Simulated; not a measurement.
# Os2O4, PBE +U: a self-consistent calculation at fixed positions

Program: an electronic-structure code (development build), plane waves with its own PAW datasets. The cell is a known structure type with other elements put in, at an estimated volume. It was generated, and needn't be a real material.

## Input

Lengths are in Å, energies in eV and positions fractional. Keys for the starting density, mixing and convergence are left out.

```yaml
crystal:
  lattice:
    - [4.60560903, 0.0, 0.0]
    - [0.0, 4.60560903, 0.0]
    - [0.0, 0.0, 3.02750482]
  atoms:
    - { symbol: Os, position: [0.0, 0.0, 0.0], spin: 4.0 }
    - { symbol: Os, position: [0.5, 0.5, 0.5], spin: 4.0 }
    - { symbol: O, position: [0.304, 0.304, 0.0] }
    - { symbol: O, position: [0.696, 0.696, 0.0] }
    - { symbol: O, position: [0.804, 0.196, 0.5] }
    - { symbol: O, position: [0.196, 0.804, 0.5] }
kpoints:
  mp_grid: { grid: [4, 4, 6], shift: [0.0, 0.0, 0.5] }
magnetization:
  spin_polarized: true
scf:
  occupations: { method: fermi_dirac, width: 0.018 }
hamiltonian:
  pseudopotentials: { kind: paw }
  xc: pbe
  hubbard:
    projectors: all-electron-ortho-atomic
    sites: [{ species: Os, l: d, u_eff: 3.94 }]
basis:
  ecutwfc: 420
```

## Result

- Free energy: -25027.3617 eV per cell, -4171.2270 eV per atom (its zero depends on the PAW datasets)
- Energy extrapolated to zero smearing: -25027.3617 eV per cell
- Valence electrons: 56
- k-points at the start of the run: 48 (the crystal's symmetry wasn't imposed)
- Spin: collinear
- Total spin moment of the cell: about 0.0 μB

Electrons near each atom are the smooth valence density's integral over a sphere (radii in Å: Os 1.40, O 0.95). The spheres may overlap, only waves up to 11 Å⁻¹ are summed, and the values aren't ionic charges. The spin moments are the program's own, from other spheres that don't overlap.

| Atom | Electrons | Spin moment, μB |
|---|---|---|
| Os 1 | 15.46 | -0.90 |
| Os 2 | 15.46 | 0.90 |
| O 3 | 5.84 | 0.02 |
| O 4 | 5.84 | 0.02 |
| O 5 | 5.84 | -0.02 |
| O 6 | 5.84 | -0.02 |

Long-wave Fourier components of the smooth valence density, as its integral over the cell times exp(-iG·r), in electrons:

| h k l | d, Å | Re | Im |
|---|---|---|---|
| 1 1 0 | 3.257 | 21.3 | 0.00 |
| 1 -1 0 | 3.257 | 21.3 | 0.00 |
| 0 1 1 | 2.530 | 9.56 | 0.00 |
| 0 1 -1 | 2.530 | 9.56 | 0.00 |
| 1 0 1 | 2.530 | 9.56 | 0.00 |
| 1 0 -1 | 2.530 | 9.56 | 0.00 |
| 0 2 0 | 2.303 | 1.98 | 0.00 |
| 2 0 0 | 2.303 | 1.98 | 0.00 |
| 1 1 1 | 2.217 | -12.1 | 0.00 |
| 1 1 -1 | 2.217 | -12.1 | 0.00 |
| 1 -1 1 | 2.217 | 12.1 | 0.00 |
| 1 -1 -1 | 2.217 | 12.1 | 0.00 |
| 1 2 0 | 2.060 | 7.65 | 0.00 |
| 1 -2 0 | 2.060 | -7.65 | 0.00 |

This state isn't known to be the ground state.
